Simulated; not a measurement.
# Li2Br4Cs2, r2SCAN: a self-consistent calculation at fixed positions

Program: an electronic-structure code (development build), plane waves with its own PAW datasets. The cell is a known structure type with other elements put in, at an estimated volume. It was generated, and needn't be a real material.

## Input

Lengths are in Å, energies in eV and positions fractional. Keys for the starting density, mixing and convergence are left out.

```yaml
crystal:
  lattice:
    - [0.0, 4.443143, 0.0]
    - [7.697103, -2.221571, 0.0]
    - [0.0, 0.0, -7.792808]
  atoms:
    - { symbol: Li, position: [0.1029, 0.2058, 0.25] }
    - { symbol: Li, position: [0.8971, 0.7942, 0.75] }
    - { symbol: Br, position: [0.0, 0.0, 0.0] }
    - { symbol: Br, position: [0.0, 0.0, 0.5] }
    - { symbol: Br, position: [0.3038, 0.6076, 0.75] }
    - { symbol: Br, position: [0.6962, 0.3924, 0.25] }
    - { symbol: Cs, position: [0.6271, 0.2542, 0.75] }
    - { symbol: Cs, position: [0.3729, 0.7458, 0.25] }
kpoints:
  mp_grid: { grid: [4, 3, 3], shift: [0.0, 0.0, 0.0] }
magnetization:
  spin_polarized: false
scf:
  occupations: { method: cold, width: 0.0159 }
  lower_state_search: "off"
hamiltonian:
  pseudopotentials: { kind: paw }
  xc: r2scan
basis:
  ecutwfc: 500
```

## Result

- Free energy: -22968.6073 eV per cell, -2871.0759 eV per atom (its zero depends on the PAW datasets)
- Energy extrapolated to zero smearing: -22968.6073 eV per cell
- Valence electrons: 52
- k-points at the start of the run: 14
- Spin: not polarised

Electrons near each atom are the smooth valence density's integral over a sphere (radii in Å: Li 1.40, Br 1.40, Cs 1.40). The spheres may overlap, only waves up to 11 Å⁻¹ are summed, and the values aren't ionic charges.

| Atom | Electrons |
|---|---|
| Li 1 | 2.64 |
| Li 2 | 2.64 |
| Br 3 | 6.17 |
| Br 4 | 6.17 |
| Br 5 | 6.12 |
| Br 6 | 6.12 |
| Cs 7 | 6.70 |
| Cs 8 | 6.70 |

Long-wave Fourier components of the smooth valence density, as the integral over the cell of the density times exp(-iG·r), in electrons:

| h k l | d, Å | Re | Im |
|---|---|---|---|
| 0 1 0 | 7.697 | 3.79 | 0.00 |
| 0 1 1 | 5.476 | 0.92 | 0.00 |
| 0 1 -1 | 5.476 | -0.92 | 0.00 |
| 1 -1 0 | 4.269 | 2.56 | 0.00 |
| 1 0 0 | 4.269 | 2.56 | 0.00 |
| 0 0 2 | 3.896 | -13.1 | 0.00 |
| 0 2 0 | 3.849 | -2.09 | 0.00 |
| 1 0 1 | 3.744 | -0.89 | 0.00 |
| 1 0 -1 | 3.744 | 0.89 | 0.00 |
| 1 -1 1 | 3.744 | 0.89 | 0.00 |
| 1 -1 -1 | 3.744 | -0.89 | 0.00 |
| 0 1 2 | 3.476 | 12.3 | 0.00 |
| 0 1 -2 | 3.476 | 12.3 | 0.00 |
| 0 2 1 | 3.451 | 4.69 | 0.00 |

This state isn't known to be the ground state.
